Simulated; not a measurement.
# O8Ta2Lu2, a composed functional: a self-consistent calculation at fixed positions

Program: an electronic-structure code (development build), plane waves with its own PAW datasets. The cell is strained, with displaced atoms. It was generated, and needn't be a real material. It carries a charge of +1 e.

## Input

Lengths are in Å, energies in eV and positions fractional. Keys for the starting density, mixing and convergence are left out.

```yaml
crystal:
  lattice:
    - [5.222052, -0.065616, -0.02438]
    - [-0.06792, 5.34163, -0.003876]
    - [-0.557733, 0.003117, 5.034945]
  atoms:
    - { symbol: O, position: [0.102648, 0.091839, 0.240187] }
    - { symbol: O, position: [0.401737, 0.090691, 0.75123] }
    - { symbol: O, position: [0.900204, 0.913932, 0.74605] }
    - { symbol: O, position: [0.596928, 0.912344, 0.251969] }
    - { symbol: O, position: [0.499986, 0.427233, 0.279045] }
    - { symbol: O, position: [0.995096, 0.438111, 0.723717] }
    - { symbol: O, position: [0.491237, 0.563075, 0.728454] }
    - { symbol: O, position: [7.1e-05, 0.57021, 0.274181] }
    - { symbol: Ta, position: [0.252729, 0.299002, 0.005853] }
    - { symbol: Ta, position: [0.742695, 0.698721, 0.002318] }
    - { symbol: Lu, position: [0.252575, 0.765945, 0.497184] }
    - { symbol: Lu, position: [0.756171, 0.232255, 0.501348] }
kpoints:
  mp_grid: { grid: [4, 4, 4], shift: [0.5, 0.5, 0.0] }
magnetization:
  spin_polarized: false
scf:
  occupations: { method: fermi_dirac }
  lower_state_search: "off"
hamiltonian:
  pseudopotentials: { kind: paw }
  xc: { exchange: { pbe: 0.68, rpw86: 0.32 }, correlation: lyp }
total_charge: 1
basis:
  ecutwfc: 420
```

## Result

- Free energy: -53961.6328 eV per cell, -4496.8027 eV per atom (its zero depends on the PAW datasets)
- Energy extrapolated to zero smearing: -53961.5284 eV per cell
- Valence electrons: 123
- k-points at the start of the run: 32
- Spin: not polarised

Electrons near each atom are the smooth valence density's integral over a sphere (radii in Å: O 0.95, Ta 1.40, Lu 1.40). The spheres may overlap, only waves up to 11 Å⁻¹ are summed, and the values aren't ionic charges.

| Atom | Electrons |
|---|---|
| O 1 | 5.75 |
| O 2 | 5.69 |
| O 3 | 5.68 |
| O 4 | 5.71 |
| O 5 | 5.87 |
| O 6 | 5.84 |
| O 7 | 5.85 |
| O 8 | 5.86 |
| Ta 9 | 11.79 |
| Ta 10 | 11.59 |
| Lu 11 | 23.42 |
| Lu 12 | 23.46 |

Long-wave Fourier components of the smooth valence density, as the integral over the cell of the density times exp(-iG·r), in electrons:

| h k l | d, Å | Re | Im |
|---|---|---|---|
| 0 1 0 | 5.340 | -2.94 | -0.33 |
| 1 0 0 | 5.186 | -0.26 | -0.29 |
| 0 0 1 | 5.032 | -26.7 | -0.64 |
| 1 0 -1 | 3.838 | -0.03 | -0.39 |
| 1 -1 0 | 3.768 | -16.9 | 1.01 |
| 1 1 0 | 3.674 | 16.9 | -0.56 |
| 0 1 -1 | 3.665 | -5.99 | -0.12 |
| 0 1 1 | 3.659 | -5.49 | -0.33 |
| 1 0 1 | 3.421 | -1.42 | -0.25 |
| 1 -1 -1 | 3.143 | 48.0 | -0.88 |
| 1 1 -1 | 3.091 | -46.6 | -0.64 |
| 1 -1 1 | 2.904 | 45.7 | -1.16 |
| 1 1 1 | 2.857 | -45.3 | 0.55 |
| 0 2 0 | 2.670 | -22.1 | -0.65 |

This state isn't known to be the ground state.
